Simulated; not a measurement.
# Cs2Lu2Cd2Te6, r2SCAN: a self-consistent calculation at fixed positions

Program: an electronic-structure code (development build), plane waves with its own PAW datasets. The cell is a slab in vacuum. It was generated, and needn't be a real material.

## Input

Lengths are in Å, energies in eV and positions fractional. Keys for the starting density, mixing and convergence are left out.

```yaml
crystal:
  lattice:
    - [8.893685, 0.0, 0.0]
    - [0.04851, 11.978209, 0.0]
    - [0.0, 0.0, 14.576482]
  atoms:
    - { symbol: Cs, position: [0.584272, 0.258844, 0.177629] }
    - { symbol: Cs, position: [0.508211, 0.752121, 0.029759] }
    - { symbol: Lu, position: [0.11753, 0.521254, 0.253798] }
    - { symbol: Lu, position: [0.114615, 0.014525, 0.256431] }
    - { symbol: Cd, position: [0.119541, 0.255075, 0.086021] }
    - { symbol: Cd, position: [0.970347, 0.748639, 0.116168] }
    - { symbol: Te, position: [0.280518, 0.467599, 0.060984] }
    - { symbol: Te, position: [0.823111, 0.967418, 0.133106] }
    - { symbol: Te, position: [0.81926, 0.554607, 0.136693] }
    - { symbol: Te, position: [0.272888, 0.052633, 0.06565] }
    - { symbol: Te, position: [0.000535, 0.263736, 0.265948] }
    - { symbol: Te, position: [0.235307, 0.767062, 0.235484] }
kpoints:
  mp_grid: { grid: [2, 2, 1], shift: [0.0, 0.0, 0.0] }
magnetization:
  spin_polarized: false
scf:
  occupations: { method: fermi_dirac }
  lower_state_search: "off"
hamiltonian:
  pseudopotentials: { kind: paw }
  xc: r2scan
basis:
  ecutwfc: 500
```

## Result

- Free energy: -99371.9856 eV per cell, -8280.9988 eV per atom (its zero depends on the PAW datasets)
- Energy extrapolated to zero smearing: -99371.9842 eV per cell
- Valence electrons: 204
- k-points at the start of the run: 4
- Spin: not polarised

Electrons near each atom are the smooth valence density's integral over a sphere (radii in Å: Cs 1.40, Lu 1.40, Cd 1.40, Te 1.40). The spheres may overlap, only waves up to 11 Å⁻¹ are summed, and the values aren't ionic charges.

| Atom | Electrons |
|---|---|
| Cs 1 | 6.67 |
| Cs 2 | 6.67 |
| Lu 3 | 22.57 |
| Lu 4 | 22.59 |
| Cd 5 | 18.62 |
| Cd 6 | 18.64 |
| Te 7 | 14.06 |
| Te 8 | 14.06 |
| Te 9 | 14.11 |
| Te 10 | 14.09 |
| Te 11 | 14.13 |
| Te 12 | 14.13 |

Long-wave Fourier components of the smooth valence density, as its integral over the cell times exp(-iG·r), in electrons:

| h k l | d, Å | Re | Im |
|---|---|---|---|
| 0 0 1 | 14.576 | 91.5 | -148 |
| 0 1 0 | 11.978 | -0.60 | 1.18 |
| 0 1 1 | 9.254 | 0.75 | 2.83 |
| 0 1 -1 | 9.254 | -2.45 | 2.96 |
| 1 0 0 | 8.894 | 77.6 | -53.7 |
| 1 0 1 | 7.592 | -20.3 | -85.9 |
| 1 0 -1 | 7.592 | 54.0 | 53.8 |
| 0 0 2 | 7.288 | -44.6 | -89.8 |
| 1 1 0 | 7.154 | -12.3 | -4.53 |
| 1 -1 0 | 7.127 | 12.7 | 3.83 |
| 1 1 1 | 6.423 | -23.0 | 3.57 |
| 1 1 -1 | 6.423 | -19.8 | 4.73 |
| 1 -1 1 | 6.402 | 21.5 | -0.50 |
| 1 -1 -1 | 6.402 | 23.7 | -2.65 |

This state isn't known to be the ground state.
